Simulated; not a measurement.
# Re2Si2As2, a composed functional: a self-consistent calculation at fixed positions

Program: an electronic-structure code (development build), plane waves with its own PAW datasets. The cell is a known structure type with other elements put in, at an estimated volume. It was generated, and needn't be a real material.

## Input

Lengths are in Å, energies in eV and positions fractional. Keys for the starting density, mixing and convergence are left out.

```yaml
crystal:
  lattice:
    - [3.23161, 0.0, 0.0]
    - [0.0, 3.23161, 0.0]
    - [0.0, 0.0, 8.148327]
  atoms:
    - { symbol: Re, position: [0.75, 0.75, 0.73063] }
    - { symbol: Re, position: [0.25, 0.25, 0.26937] }
    - { symbol: Si, position: [0.25, 0.25, 0.9146] }
    - { symbol: Si, position: [0.75, 0.75, 0.0854] }
    - { symbol: As, position: [0.75, 0.75, 0.4152] }
    - { symbol: As, position: [0.25, 0.25, 0.5848] }
kpoints:
  mp_grid: { grid: [6, 6, 3], shift: [0.5, 0.5, 0.5] }
magnetization:
  spin_polarized: false
scf:
  occupations: { method: fermi_dirac }
  lower_state_search: "off"
hamiltonian:
  pseudopotentials: { kind: paw }
  xc: { exchange: r2scan, correlation: pbe }
basis:
  ecutwfc: 500
```

## Result

- Free energy: -32760.2719 eV per cell, -5460.0453 eV per atom (its zero depends on the PAW datasets)
- Energy extrapolated to zero smearing: -32760.2025 eV per cell
- Valence electrons: 68
- k-points at the start of the run: 12
- Spin: not polarised

Electrons near each atom are the smooth valence density's integral over a sphere (radii in Å: Re 1.40, Si 1.40, As 1.40). The spheres may overlap, only waves up to 11 Å⁻¹ are summed, and the values aren't ionic charges.

| Atom | Electrons |
|---|---|
| Re 1 | 13.86 |
| Re 2 | 13.86 |
| Si 3 | 3.51 |
| Si 4 | 3.51 |
| As 5 | 14.76 |
| As 6 | 14.76 |

Long-wave Fourier components of the smooth valence density, as its integral over the cell times exp(-iG·r), in electrons:

| h k l | d, Å | Re | Im |
|---|---|---|---|
| 0 0 1 | 8.148 | -21.7 | 0.00 |
| 0 0 2 | 4.074 | -7.39 | 0.00 |
| 0 1 1 | 3.004 | -5.15 | 0.00 |
| 0 1 -1 | 3.004 | 5.15 | 0.00 |
| 1 0 1 | 3.004 | -5.15 | 0.00 |
| 1 0 -1 | 3.004 | 5.15 | 0.00 |
| 0 0 3 | 2.716 | 5.73 | 0.00 |
| 0 1 2 | 2.532 | -11.3 | 0.00 |
| 0 1 -2 | 2.532 | 11.3 | 0.00 |
| 1 0 2 | 2.532 | -11.3 | 0.00 |
| 1 0 -2 | 2.532 | 11.3 | 0.00 |
| 1 1 0 | 2.285 | -28.3 | 0.00 |
| 1 -1 0 | 2.285 | 28.3 | 0.00 |
| 1 1 1 | 2.200 | 14.6 | 0.00 |

This state isn't known to be the ground state.
